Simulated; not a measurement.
# Ru2O2Tl2, PBE: a self-consistent calculation at fixed positions

Program: an electronic-structure code (development build), plane waves with its own PAW datasets. The cell is a known structure type with other elements put in, at an estimated volume. It was generated, and needn't be a real material.

## Input

Lengths are in Å, energies in eV and positions fractional. Keys for the starting density, mixing and convergence are left out.

```yaml
crystal:
  lattice:
    - [3.682196, 0.0, 0.0]
    - [0.0, 3.682196, 0.0]
    - [0.0, 0.0, 6.931355]
  atoms:
    - { symbol: Ru, position: [0.0, 0.5, 0.16] }
    - { symbol: Ru, position: [0.5, 0.0, 0.84] }
    - { symbol: O, position: [0.0, 0.0, 0.0] }
    - { symbol: O, position: [0.5, 0.5, 0.0] }
    - { symbol: Tl, position: [0.0, 0.5, 0.64] }
    - { symbol: Tl, position: [0.5, 0.0, 0.36] }
kpoints:
  mp_grid: { grid: [5, 5, 3], shift: [0.5, 0.5, 0.0] }
magnetization:
  spin_polarized: false
scf:
  occupations: { method: cold, width: 0.095 }
  lower_state_search: "off"
hamiltonian:
  pseudopotentials: { kind: paw }
  xc: pbe
total_charge: 1
basis:
  ecutwfc: 420
```

## Result

- Free energy: -35788.9696 eV per cell, -5964.8283 eV per atom (its zero depends on the PAW datasets)
- Energy extrapolated to zero smearing: -35788.9632 eV per cell
- Valence electrons: 69
- k-points at the start of the run: 12
- Spin: not polarised

Electrons near each atom are the smooth valence density's integral over a sphere (radii in Å: Ru 1.40, O 0.95, Tl 1.40). The spheres may overlap, only waves up to 11 Å⁻¹ are summed, and the values aren't ionic charges.

| Atom | Electrons |
|---|---|
| Ru 1 | 14.87 |
| Ru 2 | 14.87 |
| O 3 | 5.54 |
| O 4 | 5.54 |
| Tl 5 | 11.23 |
| Tl 6 | 11.23 |

Long-wave Fourier components of the smooth valence density, as its integral over the cell times exp(-iG·r), in electrons:

| h k l | d, Å | Re | Im |
|---|---|---|---|
| 0 0 1 | 6.931 | 12.2 | 0.00 |
| 0 0 2 | 3.466 | -2.75 | 0.00 |
| 0 1 1 | 3.252 | 0.00 | 5.80 |
| 0 1 -1 | 3.252 | 0.00 | -5.80 |
| 1 0 1 | 3.252 | 0.00 | -5.80 |
| 1 0 -1 | 3.252 | 0.00 | 5.80 |
| 1 1 0 | 2.604 | -20.4 | 0.00 |
| 1 -1 0 | 2.604 | -20.4 | 0.00 |
| 0 1 2 | 2.524 | 0.00 | 25.4 |
| 0 1 -2 | 2.524 | 0.00 | -25.4 |
| 1 0 2 | 2.524 | 0.00 | -25.4 |
| 1 0 -2 | 2.524 | 0.00 | 25.4 |
| 1 1 1 | 2.437 | 5.91 | 0.00 |
| 1 1 -1 | 2.437 | 5.91 | 0.00 |

This state isn't known to be the ground state.
